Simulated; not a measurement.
# Al4Ni4Ge4, r2SCAN +U: a self-consistent calculation at fixed positions

Program: an electronic-structure code (development build), plane waves with its own PAW datasets. The cell is a known structure type with other elements put in, then strained and with its atoms displaced. It was generated, and needn't be a real material.

## Input

Lengths are in Å, energies in eV and positions fractional. Keys for the starting density, mixing and convergence are left out.

```yaml
crystal:
  lattice:
    - [6.180139, 0.16672, -0.011089]
    - [0.10485, 4.099482, 0.068725]
    - [-0.011891, 0.117185, 7.063443]
  atoms:
    - { symbol: Al, position: [0.027572, 0.262885, 0.669727] }
    - { symbol: Al, position: [0.505116, 0.745627, 0.175886] }
    - { symbol: Al, position: [0.514926, 0.234812, 0.823218] }
    - { symbol: Al, position: [0.993837, 0.743585, 0.321604] }
    - { symbol: Ni, position: [0.340514, 0.207928, 0.457423] }
    - { symbol: Ni, position: [0.167932, 0.743261, 0.942509] }
    - { symbol: Ni, position: [0.832329, 0.2329, 0.047075] }
    - { symbol: Ni, position: [0.651634, 0.739573, 0.564241] }
    - { symbol: Ge, position: [0.197449, 0.253463, 0.106451] }
    - { symbol: Ge, position: [0.295649, 0.766561, 0.620658] }
    - { symbol: Ge, position: [0.721603, 0.239171, 0.387856] }
    - { symbol: Ge, position: [0.765379, 0.779194, 0.897977] }
kpoints:
  mp_grid: { grid: [3, 5, 3], shift: [0.0, 0.0, 0.5] }
magnetization:
  spin_polarized: false
scf:
  occupations: { method: fermi_dirac, width: 0.0203 }
  lower_state_search: "off"
hamiltonian:
  pseudopotentials: { kind: paw }
  xc: r2scan
  hubbard:
    projectors: all-electron-ortho-atomic
    sites: [{ species: Ni, l: d, u_eff: 6.61 }]
basis:
  ecutwfc: 500
```

## Result

- Free energy: -42742.9465 eV per cell, -3561.9122 eV per atom (its zero depends on the PAW datasets)
- Energy extrapolated to zero smearing: -42742.9422 eV per cell
- Valence electrons: 140
- k-points at the start of the run: 23
- Spin: not polarised

Electrons near each atom are the smooth valence density's integral over a sphere (radii in Å: Al 1.40, Ni 1.38, Ge 1.40). The spheres may overlap, only waves up to 11 Å⁻¹ are summed, and the values aren't ionic charges.

| Atom | Electrons |
|---|---|
| Al 1 | 1.94 |
| Al 2 | 1.91 |
| Al 3 | 2.00 |
| Al 4 | 1.89 |
| Ni 5 | 18.08 |
| Ni 6 | 17.97 |
| Ni 7 | 18.09 |
| Ni 8 | 18.00 |
| Ge 9 | 13.19 |
| Ge 10 | 13.43 |
| Ge 11 | 13.16 |
| Ge 12 | 13.32 |

Eigenvalues of the Hubbard occupation matrices (for one spin):

- Ni 5 3d: 0.87 0.90 0.92 0.94 0.94
- Ni 6 3d: 0.87 0.89 0.91 0.94 0.95
- Ni 7 3d: 0.86 0.91 0.91 0.94 0.95
- Ni 8 3d: 0.85 0.90 0.92 0.94 0.96

Long-wave Fourier components of the smooth valence density, as its integral over the cell times exp(-iG·r), in electrons:

| h k l | d, Å | Re | Im |
|---|---|---|---|
| 0 0 1 | 7.060 | 1.34 | 3.44 |
| 1 0 0 | 6.174 | -2.72 | 0.45 |
| 1 0 -1 | 4.659 | 35.1 | 5.09 |
| 1 0 1 | 4.637 | 38.7 | -2.05 |
| 0 1 0 | 4.093 | 7.75 | 0.37 |
| 0 1 1 | 3.594 | -44.9 | 0.04 |
| 0 0 2 | 3.530 | 52.1 | -1.94 |
| 1 1 0 | 3.498 | 0.04 | -4.67 |
| 0 1 -1 | 3.491 | 41.0 | 0.90 |
| 1 -1 0 | 3.332 | -3.03 | 3.96 |
| 1 1 1 | 3.167 | 18.5 | 6.39 |
| 1 1 -1 | 3.102 | 16.5 | 6.61 |
| 2 0 0 | 3.087 | -57.8 | -3.06 |
| 1 0 -2 | 3.071 | 7.93 | -1.19 |

This state isn't known to be the ground state.
